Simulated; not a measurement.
# PbBa2In2Cl2O5, PBE: a self-consistent calculation at fixed positions

Program: an electronic-structure code (development build), plane waves with its own PAW datasets. The cell is a crystal's, with a point defect. It was generated, and needn't be a real material.

## Input

Lengths are in Å, energies in eV and positions fractional. Keys for the starting density, mixing and convergence are left out.

```yaml
crystal:
  lattice:
    - [0.01549, 4.296145, -0.059266]
    - [4.115119, 0.01549, 0.107163]
    - [1.749967, 2.330213, -11.874863]
  atoms:
    - { symbol: Pb, position: [0.498652, 0.491697, 0.999658] }
    - { symbol: Ba, position: [0.336574, 0.332254, 0.322163] }
    - { symbol: Ba, position: [0.656335, 0.655759, 0.676553] }
    - { symbol: In, position: [0.079574, 0.079763, 0.831747] }
    - { symbol: In, position: [0.92129, 0.919229, 0.164619] }
    - { symbol: Cl, position: [0.208284, 0.203029, 0.587198] }
    - { symbol: Cl, position: [0.788566, 0.791581, 0.412768] }
    - { symbol: O, position: [0.604356, 0.098732, 0.812972] }
    - { symbol: O, position: [0.085546, 0.613527, 0.808929] }
    - { symbol: O, position: [0.419961, 0.888488, 0.187462] }
    - { symbol: O, position: [0.920989, 0.401127, 0.187043] }
    - { symbol: O, position: [0.996932, 0.007385, 0.998067] }
kpoints:
  mp_grid: { grid: [4, 5, 2], shift: [0.0, 0.0, 0.0] }
magnetization:
  spin_polarized: false
scf:
  occupations: { method: fermi_dirac }
  lower_state_search: "off"
hamiltonian:
  pseudopotentials: { kind: paw }
  xc: pbe
basis:
  ecutwfc: 420
```

## Result

- Free energy: -40006.2104 eV per cell, -3333.8509 eV per atom (its zero depends on the PAW datasets)
- Energy extrapolated to zero smearing: -40006.2104 eV per cell
- Valence electrons: 104
- k-points at the start of the run: 22
- Spin: not polarised

Electrons near each atom are the smooth valence density's integral over a sphere (radii in Å: Pb 1.40, Ba 1.40, In 1.40, Cl 1.28, O 0.95). The spheres may overlap, only waves up to 11 Å⁻¹ are summed, and the values aren't ionic charges.

| Atom | Electrons |
|---|---|
| Pb 1 | 11.69 |
| Ba 2 | 7.45 |
| Ba 3 | 7.45 |
| In 4 | 11.94 |
| In 5 | 11.88 |
| Cl 6 | 6.28 |
| Cl 7 | 6.27 |
| O 8 | 5.66 |
| O 9 | 5.70 |
| O 10 | 5.66 |
| O 11 | 5.69 |
| O 12 | 5.71 |

Long-wave Fourier components of the smooth valence density, as its integral over the cell times exp(-iG·r), in electrons:

| h k l | d, Å | Re | Im |
|---|---|---|---|
| 0 0 1 | 11.883 | 21.0 | 0.26 |
| 0 0 2 | 5.941 | -13.5 | -0.31 |
| 1 0 1 | 4.248 | 8.39 | 0.70 |
| 1 0 0 | 4.205 | 9.08 | 0.35 |
| 0 1 0 | 4.087 | 9.03 | -0.14 |
| 0 1 1 | 4.015 | 8.55 | 0.00 |
| 0 0 3 | 3.961 | -12.0 | -0.58 |
| 1 0 2 | 3.822 | -2.24 | 0.15 |
| 1 0 -1 | 3.731 | 0.26 | -0.02 |
| 0 1 -1 | 3.730 | -0.33 | -0.82 |
| 0 1 2 | 3.573 | -1.00 | -0.37 |
| 1 0 3 | 3.233 | -12.4 | -1.23 |
| 0 1 -2 | 3.194 | -11.7 | -1.48 |
| 1 0 -2 | 3.142 | -11.5 | 0.07 |

This state isn't known to be the ground state.
